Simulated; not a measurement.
# Ag2Hg2W2S6, RPBE: a self-consistent calculation at fixed positions

Program: an electronic-structure code (development build), plane waves with its own PAW datasets. The cell is a known structure type with other elements put in, at an estimated volume. It was generated, and needn't be a real material.

## Input

Lengths are in Å, energies in eV and positions fractional. Keys for the starting density, mixing and convergence are left out.

```yaml
crystal:
  lattice:
    - [-7.621081, 0.0, 0.0]
    - [-1.391872, -5.561556, 2.963242]
    - [-1.391872, 5.561556, 2.963242]
  atoms:
    - { symbol: Ag, position: [0.75, 0.9779, 0.0221] }
    - { symbol: Ag, position: [0.25, 0.0221, 0.9779] }
    - { symbol: Hg, position: [0.2109, 0.7083, 0.3415] }
    - { symbol: Hg, position: [0.7109, 0.3415, 0.7083] }
    - { symbol: W, position: [0.7126, 0.6672, 0.3718] }
    - { symbol: W, position: [0.2126, 0.3718, 0.6672] }
    - { symbol: S, position: [0.5786, 0.4229, 0.4407] }
    - { symbol: S, position: [0.0786, 0.4407, 0.4229] }
    - { symbol: S, position: [0.0172, 0.1856, 0.7538] }
    - { symbol: S, position: [0.5172, 0.7538, 0.1856] }
    - { symbol: S, position: [0.5631, 0.0225, 0.7669] }
    - { symbol: S, position: [0.0631, 0.7669, 0.0225] }
kpoints:
  mp_grid: { grid: [3, 4, 4], shift: [0.0, 0.0, 0.0] }
magnetization:
  spin_polarized: false
scf:
  occupations: { method: gaussian, width: 0.0947 }
  lower_state_search: "off"
hamiltonian:
  pseudopotentials: { kind: paw }
  xc: rpbe
basis:
  ecutwfc: 420
```

## Result

- Free energy: -69077.3696 eV per cell, -5756.4475 eV per atom (its zero depends on the PAW datasets)
- Energy extrapolated to zero smearing: -69077.3372 eV per cell
- Valence electrons: 142
- k-points at the start of the run: 17
- Spin: not polarised

Electrons near each atom are the smooth valence density's integral over a sphere (radii in Å: Ag 1.40, Hg 1.40, W 1.40, S 1.32). The spheres may overlap, only waves up to 11 Å⁻¹ are summed, and the values aren't ionic charges.

| Atom | Electrons |
|---|---|
| Ag 1 | 18.05 |
| Ag 2 | 18.05 |
| Hg 3 | 18.70 |
| Hg 4 | 18.70 |
| W 5 | 12.65 |
| W 6 | 12.65 |
| S 7 | 5.58 |
| S 8 | 5.58 |
| S 9 | 5.51 |
| S 10 | 5.51 |
| S 11 | 5.54 |
| S 12 | 5.54 |

Long-wave Fourier components of the smooth valence density, as its integral over the cell times exp(-iG·r), in electrons:

| h k l | d, Å | Re | Im |
|---|---|---|---|
| 0 1 -1 | 5.562 | 3.17 | 0.00 |
| 0 0 1 | 5.230 | 4.42 | 4.28 |
| 0 1 0 | 5.230 | 4.42 | 4.28 |
| 1 0 1 | 5.215 | -7.63 | 1.33 |
| 1 1 0 | 5.215 | 7.63 | -1.33 |
| 1 1 -1 | 4.330 | -10.1 | 2.29 |
| 1 -1 1 | 4.330 | 10.1 | -2.29 |
| 1 0 -1 | 3.572 | 9.58 | 1.31 |
| 1 -1 0 | 3.572 | -9.58 | -1.31 |
| 2 0 1 | 3.557 | -6.92 | 10.4 |
| 2 1 0 | 3.557 | -6.92 | 10.4 |
| 2 0 0 | 3.449 | -52.5 | -32.5 |
| 0 1 -2 | 3.143 | 50.9 | 11.3 |
| 0 2 -1 | 3.143 | 50.9 | -11.3 |

This state isn't known to be the ground state.
